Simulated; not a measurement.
# OsO3Ba, PBE +U: a self-consistent calculation at fixed positions

Program: an electronic-structure code (development build), plane waves with its own PAW datasets. The cell is a known structure type with other elements put in, at an estimated volume. It was generated, and needn't be a real material.

## Input

Lengths are in Å, energies in eV and positions fractional. Keys for the starting density, mixing and convergence are left out.

```yaml
crystal:
  lattice:
    - [4.02421898, 0.0, 0.0]
    - [0.0, 4.02421898, 0.0]
    - [0.0, 0.0, 4.02421898]
  atoms:
    - { symbol: Os, position: [0.0, 0.0, 0.0], spin: 4.0 }
    - { symbol: O, position: [0.5, 0.0, 0.0] }
    - { symbol: O, position: [0.0, 0.5, 0.0] }
    - { symbol: O, position: [0.0, 0.0, 0.5] }
    - { symbol: Ba, position: [0.5, 0.5, 0.5] }
kpoints:
  mp_grid: { grid: [5, 5, 5], shift: [0.5, 0.5, 0.5] }
magnetization:
  spin_polarized: true
scf:
  occupations: { method: fermi_dirac, width: 0.0399 }
hamiltonian:
  pseudopotentials: { kind: paw }
  xc: pbe
  hubbard:
    projectors: all-electron-ortho-atomic
    sites: [{ species: Os, l: d, u_eff: 2.35 }]
basis:
  ecutwfc: 420
```

## Result

- Free energy: -19035.1361 eV per cell, -3807.0272 eV per atom (its zero depends on the PAW datasets)
- Energy extrapolated to zero smearing: -19035.1327 eV per cell
- Valence electrons: 44
- k-points at the start of the run: 10
- Spin: collinear
- Total spin moment of the cell: about 1.1 μB

Electrons near each atom are the smooth valence density's integral over a sphere (radii in Å: Os 1.40, O 0.95, Ba 1.40). The spheres may overlap, only waves up to 11 Å⁻¹ are summed, and the values aren't ionic charges. The spin moments are the program's own, from other spheres that don't overlap.

| Atom | Electrons | Spin moment, μB |
|---|---|---|
| Os 1 | 15.28 | 0.53 |
| O 2 | 5.73 | 0.10 |
| O 3 | 5.73 | 0.10 |
| O 4 | 5.73 | 0.10 |
| Ba 5 | 7.44 | 0.00 |

Eigenvalues of the Hubbard occupation matrices (spin up; spin down):

- Os 1 5d: 0.36 0.36 0.92 0.92 0.92; 0.35 0.35 0.68 0.68 0.68

Long-wave Fourier components of the smooth valence density, as its integral over the cell times exp(-iG·r), in electrons:

| h k l | d, Å | Re | Im |
|---|---|---|---|
| 0 0 1 | 4.024 | 11.1 | 0.00 |
| 0 1 0 | 4.024 | 11.1 | 0.00 |
| 1 0 0 | 4.024 | 11.1 | 0.00 |
| 0 1 1 | 2.846 | 7.22 | 0.00 |
| 0 1 -1 | 2.846 | 7.22 | 0.00 |
| 1 0 1 | 2.846 | 7.22 | 0.00 |
| 1 0 -1 | 2.846 | 7.22 | 0.00 |
| 1 1 0 | 2.846 | 7.22 | 0.00 |
| 1 -1 0 | 2.846 | 7.22 | 0.00 |
| 1 1 1 | 2.323 | -6.10 | 0.00 |
| 1 1 -1 | 2.323 | -6.10 | 0.00 |
| 1 -1 1 | 2.323 | -6.10 | 0.00 |
| 1 -1 -1 | 2.323 | -6.10 | 0.00 |
| 0 0 2 | 2.012 | 15.2 | 0.00 |

This state isn't known to be the ground state.
